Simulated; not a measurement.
# Si2Se2HfLa, a composed functional: a self-consistent calculation at fixed positions

Program: an electronic-structure code (development build), plane waves with its own PAW datasets. The cell is a crystal's, with a point defect. It was generated, and needn't be a real material.

## Input

Lengths are in Å, energies in eV and positions fractional. Keys for the starting density, mixing and convergence are left out.

```yaml
crystal:
  lattice:
    - [3.738106, -0.052034, 0.071149]
    - [-0.052034, 3.923023, -0.006983]
    - [0.161702, -0.015869, 8.556593]
  atoms:
    - { symbol: Si, position: [0.976725, 0.014131, 0.007697] }
    - { symbol: Si, position: [0.457605, 0.506874, 0.011446] }
    - { symbol: Se, position: [0.025112, 0.525262, 0.62019] }
    - { symbol: Se, position: [0.525944, 0.990951, 0.391462] }
    - { symbol: Hf, position: [0.020634, 0.484526, 0.262649] }
    - { symbol: La, position: [0.472172, 0.02447, 0.737697] }
kpoints:
  mp_grid: { grid: [5, 5, 2], shift: [0.5, 0.5, 0.0] }
magnetization:
  spin_polarized: false
scf:
  occupations: { method: fermi_dirac, width: 0.1171 }
  lower_state_search: "off"
hamiltonian:
  pseudopotentials: { kind: paw }
  xc: { exchange: { slater: 0.84, pbe: 0.16 }, correlation: pbe }
total_charge: 2
basis:
  ecutwfc: 420
```

## Result

- Free energy: -33456.5910 eV per cell, -5576.0985 eV per atom (its zero depends on the PAW datasets)
- Energy extrapolated to zero smearing: -33456.4850 eV per cell
- Valence electrons: 75
- k-points at the start of the run: 26
- Spin: not polarised

Electrons near each atom are the smooth valence density's integral over a sphere (radii in Å: Si 1.40, Se 1.40, Hf 1.40, La 1.40). The spheres may overlap, only waves up to 11 Å⁻¹ are summed, and the values aren't ionic charges.

| Atom | Electrons |
|---|---|
| Si 1 | 2.99 |
| Si 2 | 3.04 |
| Se 3 | 14.91 |
| Se 4 | 14.76 |
| Hf 5 | 23.57 |
| La 6 | 8.24 |

Long-wave Fourier components of the smooth valence density, as its integral over the cell times exp(-iG·r), in electrons:

| h k l | d, Å | Re | Im |
|---|---|---|---|
| 0 0 1 | 8.552 | -18.7 | -14.4 |
| 0 0 2 | 4.276 | -19.3 | 1.43 |
| 0 1 0 | 3.922 | -14.0 | -0.24 |
| 1 0 0 | 3.735 | 14.0 | -3.68 |
| 0 1 -1 | 3.569 | 2.37 | -10.2 |
| 0 1 1 | 3.561 | -1.52 | 6.61 |
| 1 0 1 | 3.471 | 0.38 | -8.18 |
| 1 0 -1 | 3.376 | -1.39 | 7.75 |
| 0 1 -2 | 2.894 | 13.2 | -15.3 |
| 0 1 2 | 2.886 | 15.7 | 19.9 |
| 1 0 2 | 2.867 | -17.4 | -14.4 |
| 0 0 3 | 2.851 | 17.8 | 11.2 |
| 1 0 -2 | 2.762 | -10.9 | 19.7 |
| 1 -1 0 | 2.742 | -37.7 | 5.19 |

This state isn't known to be the ground state.
